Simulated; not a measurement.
# CSiGeH8, a composed functional: a self-consistent calculation at fixed positions

Program: an electronic-structure code (development build), plane waves with its own PAW datasets. The system is an isolated atom, molecule or cluster in a periodic box.

## Input

Lengths are in Å, energies in eV and positions fractional. Keys for the starting density, mixing and convergence are left out.

```yaml
crystal:
  lattice:
    - [13.379215, 0.0, 0.0]
    - [0.0, 14.080072, 0.0]
    - [0.0, 0.0, 13.970812]
  atoms:
    - { symbol: C, position: [0.509155926, 0.410060101, 0.388664295] }
    - { symbol: Si, position: [0.559862066, 0.47329031, 0.498230287] }
    - { symbol: Ge, position: [0.445140877, 0.57049218, 0.564594935] }
    - { symbol: H, position: [0.527629617, 0.3361127, 0.404509806] }
    - { symbol: H, position: [0.432071569, 0.421116048, 0.394851135] }
    - { symbol: H, position: [0.538160536, 0.433668331, 0.338741299] }
    - { symbol: H, position: [0.646280374, 0.525582775, 0.470523914] }
    - { symbol: H, position: [0.596830111, 0.414680379, 0.562700308] }
    - { symbol: H, position: [0.492369001, 0.6638873, 0.582688836] }
    - { symbol: H, position: [0.353719626, 0.577952174, 0.502446217] }
    - { symbol: H, position: [0.40917265, 0.53318278, 0.661258701] }
kpoints:
  mp_grid: { grid: [1, 1, 1], shift: [0.0, 0.0, 0.0] }
magnetization:
  spin_polarized: false
scf:
  occupations: { method: fixed }
  lower_state_search: "off"
hamiltonian:
  pseudopotentials: { kind: paw }
  xc: { exchange: slater, correlation: vwn5 }
basis:
  ecutwfc: 420
```

## Result

- Free energy: -5190.0413 eV per cell, -471.8219 eV per atom (its zero depends on the PAW datasets)
- Valence electrons: 30
- k-points at the start of the run: 1
- Spin: not polarised

Electrons near each atom are the smooth valence density's integral over a sphere (radii in Å: C 1.06, Si 1.40, Ge 1.40, H 0.66). The spheres may overlap, only waves up to 11 Å⁻¹ are summed, and the values aren't ionic charges.

| Atom | Electrons |
|---|---|
| C 1 | 4.79 |
| Si 2 | 4.34 |
| Ge 3 | 13.72 |
| H 4 | 0.85 |
| H 5 | 0.91 |
| H 6 | 1.20 |
| H 7 | 0.74 |
| H 8 | 0.82 |
| H 9 | 0.70 |
| H 10 | 0.68 |
| H 11 | 0.67 |

Long-wave Fourier components of the smooth valence density, as its integral over the cell times exp(-iG·r), in electrons:

| h k l | d, Å | Re | Im |
|---|---|---|---|
| 0 1 0 | 14.080 | -25.8 | 2.64 |
| 0 0 1 | 13.971 | -25.7 | 2.43 |
| 1 0 0 | 13.379 | -26.8 | -3.03 |
| 0 1 1 | 9.917 | 17.1 | -5.25 |
| 0 1 -1 | 9.917 | 27.2 | -0.53 |
| 1 1 0 | 9.699 | 26.0 | 0.45 |
| 1 -1 0 | 9.699 | 20.0 | 4.82 |
| 1 0 1 | 9.663 | 25.2 | 0.51 |
| 1 0 -1 | 9.663 | 20.5 | 4.56 |
| 1 1 1 | 7.967 | -19.6 | 3.17 |
| 1 1 -1 | 7.967 | -24.9 | -2.61 |
| 1 -1 1 | 7.967 | -23.9 | -3.54 |
| 1 -1 -1 | 7.967 | -10.1 | -5.73 |
| 0 2 0 | 7.040 | 15.7 | -4.82 |

This state isn't known to be the ground state.
